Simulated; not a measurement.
# Y, PBE: a self-consistent calculation at fixed positions

Program: an electronic-structure code (development build), plane waves with its own PAW datasets. The system is an isolated atom, molecule or cluster in a periodic box.

## Input

Lengths are in Å, energies in eV and positions fractional. Keys for the starting density, mixing and convergence are left out.

```yaml
crystal:
  lattice:
    - [8.797112, 0.0, 0.0]
    - [0.0, 6.475912, 0.0]
    - [0.0, 0.0, 9.229945]
  atoms:
    - { symbol: "Y", position: [0.254265, 0.166584, 0.395061] }
kpoints:
  mp_grid: { grid: [1, 1, 1], shift: [0.0, 0.0, 0.0] }
magnetization:
  spin_polarized: false
scf:
  occupations: { method: fermi_dirac }
  lower_state_search: "off"
hamiltonian:
  pseudopotentials: { kind: paw }
  xc: pbe
basis:
  ecutwfc: 420
```

## Result

- Free energy: -3844.8356 eV per cell, -3844.8356 eV per atom (its zero depends on the PAW datasets)
- Energy extrapolated to zero smearing: -3844.6916 eV per cell
- Valence electrons: 11
- k-points at the start of the run: 1
- Spin: not polarised

Electrons near each atom are the smooth valence density's integral over a sphere (radii in Å: Y 1.40). The spheres may overlap, only waves up to 11 Å⁻¹ are summed, and the values aren't ionic charges.

| Atom | Electrons |
|---|---|
| Y 1 | 8.66 |

Long-wave Fourier components of the smooth valence density, as its integral over the cell times exp(-iG·r), in electrons:

| h k l | d, Å | Re | Im |
|---|---|---|---|
| 0 0 1 | 9.230 | -7.74 | -6.00 |
| 1 0 0 | 8.797 | -0.26 | -9.68 |
| 0 1 0 | 6.476 | 4.33 | -7.50 |
| 1 0 1 | 6.368 | -5.19 | 7.08 |
| 1 0 -1 | 6.368 | 5.56 | 6.79 |
| 0 1 1 | 5.301 | -7.36 | 3.00 |
| 0 1 -1 | 5.301 | 1.07 | 7.87 |
| 1 1 0 | 5.215 | -6.92 | -3.76 |
| 1 -1 0 | 5.215 | 6.71 | -4.12 |
| 0 0 2 | 4.615 | 1.87 | 7.28 |
| 1 1 1 | 4.540 | 2.93 | 6.68 |
| 1 1 -1 | 4.540 | 7.19 | -1.18 |
| 1 -1 1 | 4.540 | -7.25 | -0.79 |
| 1 -1 -1 | 4.540 | -2.57 | 6.82 |

This state isn't known to be the ground state.
